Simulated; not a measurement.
# Ni4Lu2, PBE +U: a self-consistent calculation at fixed positions

Program: an electronic-structure code (development build), plane waves with its own PAW datasets. The cell is a known structure type with other elements put in, at an estimated volume. It was generated, and needn't be a real material.

## Input

Lengths are in Å, energies in eV and positions fractional. Keys for the starting density, mixing and convergence are left out.

```yaml
crystal:
  lattice:
    - [0.0, 3.605454, 3.605454]
    - [3.605454, 0.0, 3.605454]
    - [3.605454, 3.605454, 0.0]
  atoms:
    - { symbol: Ni, position: [0.625, 0.625, 0.625] }
    - { symbol: Ni, position: [0.125, 0.625, 0.625] }
    - { symbol: Ni, position: [0.625, 0.625, 0.125] }
    - { symbol: Ni, position: [0.625, 0.125, 0.625] }
    - { symbol: Lu, position: [0.0, 0.0, 0.0] }
    - { symbol: Lu, position: [0.25, 0.25, 0.25] }
kpoints:
  mp_grid: { grid: [4, 4, 4], shift: [0.0, 0.0, 0.0] }
magnetization:
  spin_polarized: false
scf:
  occupations: { method: fermi_dirac }
  lower_state_search: "off"
hamiltonian:
  pseudopotentials: { kind: paw }
  xc: pbe
  hubbard:
    projectors: all-electron-ortho-atomic
    sites: [{ species: Lu, l: f, u_eff: 7.53 }]
basis:
  ecutwfc: 420
```

## Result

- Free energy: -52826.6149 eV per cell, -8804.4358 eV per atom (its zero depends on the PAW datasets)
- Energy extrapolated to zero smearing: -52826.5484 eV per cell
- Valence electrons: 122
- k-points at the start of the run: 8
- Spin: not polarised

Electrons near each atom are the smooth valence density's integral over a sphere (radii in Å: Ni 1.38, Lu 1.40). The spheres may overlap, only waves up to 11 Å⁻¹ are summed, and the values aren't ionic charges.

| Atom | Electrons |
|---|---|
| Ni 1 | 17.68 |
| Ni 2 | 17.68 |
| Ni 3 | 17.68 |
| Ni 4 | 17.68 |
| Lu 5 | 22.95 |
| Lu 6 | 22.95 |

Eigenvalues of the Hubbard occupation matrices (for one spin):

- Lu 5 4f: 1.00 1.00 1.00 1.00 1.00 1.00 1.00
- Lu 6 4f: 1.00 1.00 1.00 1.00 1.00 1.00 1.00

Long-wave Fourier components of the smooth valence density, as its integral over the cell times exp(-iG·r), in electrons:

| h k l | d, Å | Re | Im |
|---|---|---|---|
| 1 1 1 | 4.163 | -1.77 | -1.77 |
| 0 0 1 | 4.163 | -1.77 | 1.77 |
| 0 1 0 | 4.163 | -1.77 | 1.77 |
| 1 0 0 | 4.163 | -1.77 | 1.77 |
| 1 1 2 | 2.549 | 30.8 | 0.00 |
| 1 2 1 | 2.549 | 30.8 | 0.00 |
| 1 -1 0 | 2.549 | 30.8 | 0.00 |
| 2 1 1 | 2.549 | 30.8 | 0.00 |
| 0 1 -1 | 2.549 | 30.8 | 0.00 |
| 1 0 -1 | 2.549 | 30.8 | 0.00 |
| 0 1 2 | 2.174 | 29.4 | 29.4 |
| 0 2 1 | 2.174 | 29.4 | 29.4 |
| 1 0 2 | 2.174 | 29.4 | 29.4 |
| 1 1 -1 | 2.174 | 29.4 | -29.4 |

This state isn't known to be the ground state.
